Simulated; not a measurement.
# Y4As4, PBEsol: a self-consistent calculation at fixed positions

Program: an electronic-structure code (development build), plane waves with its own PAW datasets. The cell is a known structure type with other elements put in, at an estimated volume, with no exact symmetry. It was generated, and needn't be a real material.

## Input

Lengths are in Å, energies in eV and positions fractional. Keys for the starting density, mixing and convergence are left out.

```yaml
crystal:
  lattice:
    - [2.0899545, 3.62058266, -0.00026312]
    - [-2.09065581, 3.62098745, -0.00016495]
    - [-0.00033193, -0.00083489, 14.13764905]
  atoms:
    - { symbol: "Y", position: [0.33067, 0.286806, 0.128752] }
    - { symbol: "Y", position: [0.671414, 0.704685, 0.613678] }
    - { symbol: "Y", position: [0.307966, 0.37529, 0.383429] }
    - { symbol: "Y", position: [0.657242, 0.651278, 0.888631] }
    - { symbol: As, position: [0.029181, 0.022289, 0.993883] }
    - { symbol: As, position: [0.991632, 0.977181, 0.49717] }
    - { symbol: As, position: [0.651606, 0.662606, 0.253585] }
    - { symbol: As, position: [0.378699, 0.291851, 0.74457] }
kpoints:
  mp_grid: { grid: [5, 5, 2], shift: [0.0, 0.0, 0.5] }
magnetization:
  spin_polarized: false
scf:
  occupations: { method: fermi_dirac }
  lower_state_search: "off"
hamiltonian:
  pseudopotentials: { kind: paw }
  xc: pbesol
basis:
  ecutwfc: 420
```

## Result

- Free energy: -34443.2627 eV per cell, -4305.4078 eV per atom (its zero depends on the PAW datasets)
- Energy extrapolated to zero smearing: -34443.2387 eV per cell
- Valence electrons: 104
- k-points at the start of the run: 25
- Spin: not polarised

Electrons near each atom are the smooth valence density's integral over a sphere (radii in Å: Y 1.40, As 1.40). The spheres may overlap, only waves up to 11 Å⁻¹ are summed, and the values aren't ionic charges.

| Atom | Electrons |
|---|---|
| Y 1 | 8.77 |
| Y 2 | 8.83 |
| Y 3 | 8.83 |
| Y 4 | 8.82 |
| As 5 | 14.25 |
| As 6 | 14.28 |
| As 7 | 14.13 |
| As 8 | 14.03 |

Long-wave Fourier components of the smooth valence density, as its integral over the cell times exp(-iG·r), in electrons:

| h k l | d, Å | Re | Im |
|---|---|---|---|
| 0 0 1 | 14.138 | -1.31 | -0.67 |
| 0 0 2 | 7.069 | 3.35 | 1.17 |
| 0 0 3 | 4.713 | 1.10 | 2.66 |
| 0 1 0 | 3.621 | 2.28 | -0.61 |
| 1 1 0 | 3.621 | -1.98 | -2.21 |
| 1 0 0 | 3.620 | -4.05 | -0.65 |
| 0 0 4 | 3.534 | 20.7 | 5.27 |
| 0 1 -1 | 3.508 | -4.97 | -8.24 |
| 1 1 -1 | 3.508 | 6.85 | -8.27 |
| 0 1 1 | 3.508 | 7.11 | -0.88 |
| 1 1 1 | 3.507 | -6.34 | -8.39 |
| 1 0 -1 | 3.507 | -2.87 | -0.35 |
| 1 0 1 | 3.507 | 1.70 | -4.01 |
| 1 1 -2 | 3.223 | 27.5 | -7.13 |

This state isn't known to be the ground state.
